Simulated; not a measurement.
# TlBiSe2, r2SCAN: a self-consistent calculation at fixed positions

Program: an electronic-structure code (development build), plane waves with its own PAW datasets. The cell is a known structure type with other elements put in, at an estimated volume. It was generated, and needn't be a real material.

## Input

Lengths are in Å, energies in eV and positions fractional. Keys for the starting density, mixing and convergence are left out.

```yaml
crystal:
  lattice:
    - [1.283048, -4.132072, 0.0]
    - [0.0, 2.265227, -3.686326]
    - [6.012205, 4.132072, 0.0]
  atoms:
    - { symbol: Tl, position: [0.0, 0.0, 0.0] }
    - { symbol: Bi, position: [0.5, 0.5, 0.5] }
    - { symbol: Se, position: [0.26, 0.74, 0.78] }
    - { symbol: Se, position: [0.74, 0.26, 0.22] }
kpoints:
  mp_grid: { grid: [5, 5, 3], shift: [0.0, 0.0, 0.0] }
magnetization:
  spin_polarized: false
scf:
  occupations: { method: fermi_dirac }
  lower_state_search: "off"
hamiltonian:
  pseudopotentials: { kind: paw }
  xc: r2scan
basis:
  ecutwfc: 500
```

## Result

- Free energy: -34826.9713 eV per cell, -8706.7428 eV per atom (its zero depends on the PAW datasets)
- Energy extrapolated to zero smearing: -34826.9640 eV per cell
- Valence electrons: 60
- k-points at the start of the run: 24
- Spin: not polarised

Electrons near each atom are the smooth valence density's integral over a sphere (radii in Å: Tl 1.40, Bi 1.40, Se 1.40). The spheres may overlap, only waves up to 11 Å⁻¹ are summed, and the values aren't ionic charges.

| Atom | Electrons |
|---|---|
| Tl 1 | 11.27 |
| Bi 2 | 12.58 |
| Se 3 | 14.94 |
| Se 4 | 14.94 |

Long-wave Fourier components of the smooth valence density, as its integral over the cell times exp(-iG·r), in electrons:

| h k l | d, Å | Re | Im |
|---|---|---|---|
| 0 0 1 | 6.854 | 3.91 | 0.00 |
| 1 0 0 | 3.686 | -2.61 | 0.00 |
| 1 -1 -1 | 3.686 | -2.62 | 0.00 |
| 0 1 0 | 3.686 | -2.61 | 0.00 |
| 1 0 -1 | 3.521 | -6.61 | 0.00 |
| 1 -1 0 | 3.521 | -6.60 | 0.00 |
| 0 1 1 | 3.521 | -6.61 | 0.00 |
| 0 0 2 | 3.427 | -5.20 | 0.00 |
| 0 1 -1 | 3.028 | 36.1 | 0.00 |
| 1 0 1 | 3.028 | 36.1 | 0.00 |
| 1 -1 -2 | 3.028 | 36.1 | 0.00 |
| 1 0 -2 | 2.770 | -7.14 | 0.00 |
| 0 1 2 | 2.770 | -7.14 | 0.00 |
| 1 -1 1 | 2.770 | -7.14 | 0.00 |

This state isn't known to be the ground state.
